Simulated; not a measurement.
# Co2C4H4, r2SCAN: a self-consistent calculation at fixed positions

Program: an electronic-structure code (development build), plane waves with its own PAW datasets. The cell is a known structure type with other elements put in, at an estimated volume. It was generated, and needn't be a real material.

## Input

Lengths are in Å, energies in eV and positions fractional. Keys for the starting density, mixing and convergence are left out.

```yaml
crystal:
  lattice:
    - [3.1547962, 0.0, 0.0]
    - [-3.1547972, 5.46427495, 0.0]
    - [0.0, 0.0, 4.6074287]
  atoms:
    - { symbol: Co, position: [0.0, 0.0, 0.0] }
    - { symbol: Co, position: [0.0, 0.5, 0.0] }
    - { symbol: C, position: [0.3333, 0.33335, 0.2246] }
    - { symbol: C, position: [0.3333, 0.83335, 0.2246] }
    - { symbol: C, position: [0.6667, 0.16665, 0.7754] }
    - { symbol: C, position: [0.6667, 0.66665, 0.7754] }
    - { symbol: H, position: [0.3333, 0.33335, 0.429] }
    - { symbol: H, position: [0.3333, 0.83335, 0.429] }
    - { symbol: H, position: [0.6667, 0.16665, 0.571] }
    - { symbol: H, position: [0.6667, 0.66665, 0.571] }
  symmetry: { detect: false, time_reversal: true }
kpoints:
  mp_grid: { grid: [7, 4, 4], shift: [0.5, 0.0, 0.0] }
magnetization:
  spin_polarized: true
scf:
  occupations: { method: methfessel_paxton, width: 0.0223 }
  lower_state_search: "off"
hamiltonian:
  pseudopotentials: { kind: paw }
  xc: r2scan
basis:
  ecutwfc: 500
```

## Result

- Free energy: -11320.7723 eV per cell, -1132.0772 eV per atom (its zero depends on the PAW datasets)
- Energy extrapolated to zero smearing: -11320.7723 eV per cell
- Valence electrons: 54
- k-points at the start of the run: 58
- Spin: collinear
- Total spin moment of the cell: about 2.6 μB

Electrons near each atom are the smooth valence density's integral over a sphere (radii in Å: Co 1.39, C 1.06, H 0.66). The spheres may overlap, only waves up to 11 Å⁻¹ are summed, and the values aren't ionic charges. The spin moments are the program's own, from other spheres that don't overlap.

| Atom | Electrons | Spin moment, μB |
|---|---|---|
| Co 1 | 17.01 | 1.41 |
| Co 2 | 17.01 | 1.41 |
| C 3 | 3.92 | -0.01 |
| C 4 | 3.92 | -0.01 |
| C 5 | 3.92 | -0.01 |
| C 6 | 3.92 | -0.01 |
| H 7 | 1.09 | 0.00 |
| H 8 | 1.09 | 0.00 |
| H 9 | 1.09 | 0.00 |
| H 10 | 1.09 | 0.00 |

Long-wave Fourier components of the smooth valence density, as its integral over the cell times exp(-iG·r), in electrons:

| h k l | d, Å | Re | Im |
|---|---|---|---|
| 0 0 1 | 4.607 | 28.5 | 0.00 |
| 0 2 0 | 2.732 | 18.3 | 0.00 |
| 1 -2 0 | 2.732 | 18.3 | 0.00 |
| 1 0 0 | 2.732 | 18.3 | 0.00 |
| 0 2 1 | 2.350 | 28.4 | 0.00 |
| 0 2 -1 | 2.350 | 15.4 | 0.00 |
| 1 -2 1 | 2.350 | 28.4 | 0.00 |
| 1 -2 -1 | 2.350 | 15.4 | 0.00 |
| 1 0 1 | 2.350 | 15.4 | 0.00 |
| 1 0 -1 | 2.350 | 28.4 | 0.00 |
| 0 0 2 | 2.304 | 16.6 | 0.00 |
| 0 2 2 | 1.761 | 17.5 | 0.00 |
| 0 2 -2 | 1.761 | 18.3 | 0.00 |
| 1 -2 2 | 1.761 | 17.5 | 0.00 |

This state isn't known to be the ground state.
